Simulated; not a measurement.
# Na2N4P2, LDA: a self-consistent calculation at fixed positions

Program: an electronic-structure code (development build), plane waves with its own PAW datasets. The cell is strained, with displaced atoms. It was generated, and needn't be a real material.

## Input

Lengths are in Å, energies in eV and positions fractional. Keys for the starting density, mixing and convergence are left out.

```yaml
crystal:
  lattice:
    - [-2.5753, 2.500614, 3.56137]
    - [2.632879, -2.500723, 3.602487]
    - [2.600035, 2.525458, -3.561448]
  atoms:
    - { symbol: Na, position: [0.485964, 0.541891, 0.027902] }
    - { symbol: Na, position: [0.224576, 0.762136, 0.483677] }
    - { symbol: "N", position: [0.367159, 0.242294, 0.388983] }
    - { symbol: "N", position: [0.775177, 0.105393, 0.126224] }
    - { symbol: "N", position: [0.83361, 0.951395, 0.597119] }
    - { symbol: "N", position: [0.041726, 0.631752, 0.920695] }
    - { symbol: P, position: [0.037371, 0.001034, 0.010357] }
    - { symbol: P, position: [0.768433, 0.246388, 0.509803] }
kpoints:
  mp_grid: { grid: [5, 4, 5], shift: [0.0, 0.5, 0.0] }
magnetization:
  spin_polarized: false
scf:
  occupations: { method: fermi_dirac }
  lower_state_search: "off"
hamiltonian:
  pseudopotentials: { kind: paw }
  xc: lda
basis:
  ecutwfc: 420
```

## Result

- Free energy: -5884.8563 eV per cell, -735.6070 eV per atom (its zero depends on the PAW datasets)
- Energy extrapolated to zero smearing: -5884.8563 eV per cell
- Valence electrons: 48
- k-points at the start of the run: 50
- Spin: not polarised

Electrons near each atom are the smooth valence density's integral over a sphere (radii in Å: Na 1.40, N 1.02, P 1.39). The spheres may overlap, only waves up to 11 Å⁻¹ are summed, and the values aren't ionic charges.

| Atom | Electrons |
|---|---|
| Na 1 | 8.59 |
| Na 2 | 8.46 |
| N 3 | 5.19 |
| N 4 | 5.09 |
| N 5 | 5.13 |
| N 6 | 5.07 |
| P 7 | 7.35 |
| P 8 | 6.14 |

Long-wave Fourier components of the smooth valence density, as the integral over the cell of the density times exp(-iG·r), in electrons:

| h k l | d, Å | Re | Im |
|---|---|---|---|
| 0 1 0 | 4.258 | 0.83 | 4.33 |
| 1 0 -1 | 4.194 | -0.09 | -0.67 |
| 0 1 -1 | 4.114 | -3.25 | 0.68 |
| 1 0 0 | 4.114 | 0.60 | -2.46 |
| 0 0 1 | 3.642 | -0.06 | -3.25 |
| 1 -1 0 | 3.607 | 0.17 | 1.85 |
| 1 1 -1 | 3.582 | 2.40 | 0.22 |
| 1 -1 -1 | 2.616 | 6.76 | 4.43 |
| 1 1 0 | 2.568 | 13.4 | 8.71 |
| 0 2 -1 | 2.556 | 16.2 | -12.1 |
| 1 1 -2 | 2.540 | 12.5 | 9.20 |
| 2 0 -1 | 2.528 | 13.5 | -4.81 |
| 1 -1 1 | 2.513 | 7.18 | 2.74 |
| 0 1 1 | 2.225 | -10.6 | -1.78 |

This state isn't known to be the ground state.
